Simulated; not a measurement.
# Ta2O5, PBE: a self-consistent calculation at fixed positions

Program: an electronic-structure code (development build), plane waves with its own PAW datasets. The cell is strained, with displaced atoms. It was generated, and needn't be a real material.

## Input

Lengths are in Å, energies in eV and positions fractional. Keys for the starting density, mixing and convergence are left out.

```yaml
crystal:
  lattice:
    - [2.66632805, 2.37230193, -0.05573841]
    - [2.69759071, -2.40706468, -0.01697484]
    - [1.95413585, 0.03370699, -5.71509957]
  atoms:
    - { symbol: Ta, position: [0.21458812, 0.22546315, 0.72863631] }
    - { symbol: Ta, position: [0.79053696, 0.78295902, 0.26340459] }
    - { symbol: O, position: [0.34111404, 0.02194542, 0.06998802] }
    - { symbol: O, position: [0.98029096, 0.6440455, 0.93288104] }
    - { symbol: O, position: [0.76908965, 0.40131943, 0.67885291] }
    - { symbol: O, position: [0.59421862, 0.23782585, 0.32061558] }
    - { symbol: O, position: [0.20251447, 0.79976246, 0.49770408] }
kpoints:
  mp_grid: { grid: [5, 5, 3], shift: [0.5, 0.5, 0.5] }
magnetization:
  spin_polarized: false
scf:
  occupations: { method: fermi_dirac }
  lower_state_search: "off"
hamiltonian:
  pseudopotentials: { kind: paw }
  xc: pbe
basis:
  ecutwfc: 420
```

## Result

- Free energy: -22703.3275 eV per cell, -3243.3325 eV per atom (its zero depends on the PAW datasets)
- Energy extrapolated to zero smearing: -22703.3256 eV per cell
- Valence electrons: 56
- k-points at the start of the run: 38
- Spin: not polarised

Electrons near each atom are the smooth valence density's integral over a sphere (radii in Å: Ta 1.40, O 0.95). The spheres may overlap, only waves up to 11 Å⁻¹ are summed, and the values aren't ionic charges.

| Atom | Electrons |
|---|---|
| Ta 1 | 11.79 |
| Ta 2 | 11.61 |
| O 3 | 5.70 |
| O 4 | 5.71 |
| O 5 | 5.96 |
| O 6 | 5.89 |
| O 7 | 5.74 |

Long-wave Fourier components of the smooth valence density, as its integral over the cell times exp(-iG·r), in electrons:

| h k l | d, Å | Re | Im |
|---|---|---|---|
| 0 0 1 | 5.688 | -2.36 | -0.24 |
| 0 1 0 | 3.502 | 2.39 | 0.05 |
| 1 0 0 | 3.441 | 3.64 | -0.69 |
| 0 1 1 | 3.329 | 11.7 | -5.56 |
| 1 0 1 | 3.320 | 11.4 | 5.51 |
| 0 0 2 | 2.844 | -7.17 | -0.59 |
| 0 1 -1 | 2.725 | -6.88 | 8.32 |
| 1 0 -1 | 2.673 | -5.97 | -7.35 |
| 1 1 1 | 2.665 | -1.50 | -0.38 |
| 1 1 0 | 2.526 | -6.88 | 0.09 |
| 1 0 2 | 2.509 | -1.96 | -8.08 |
| 0 1 2 | 2.494 | -1.77 | 7.41 |
| 1 -1 0 | 2.389 | -1.93 | -14.4 |
| 1 1 2 | 2.314 | -3.51 | -0.01 |

This state isn't known to be the ground state.
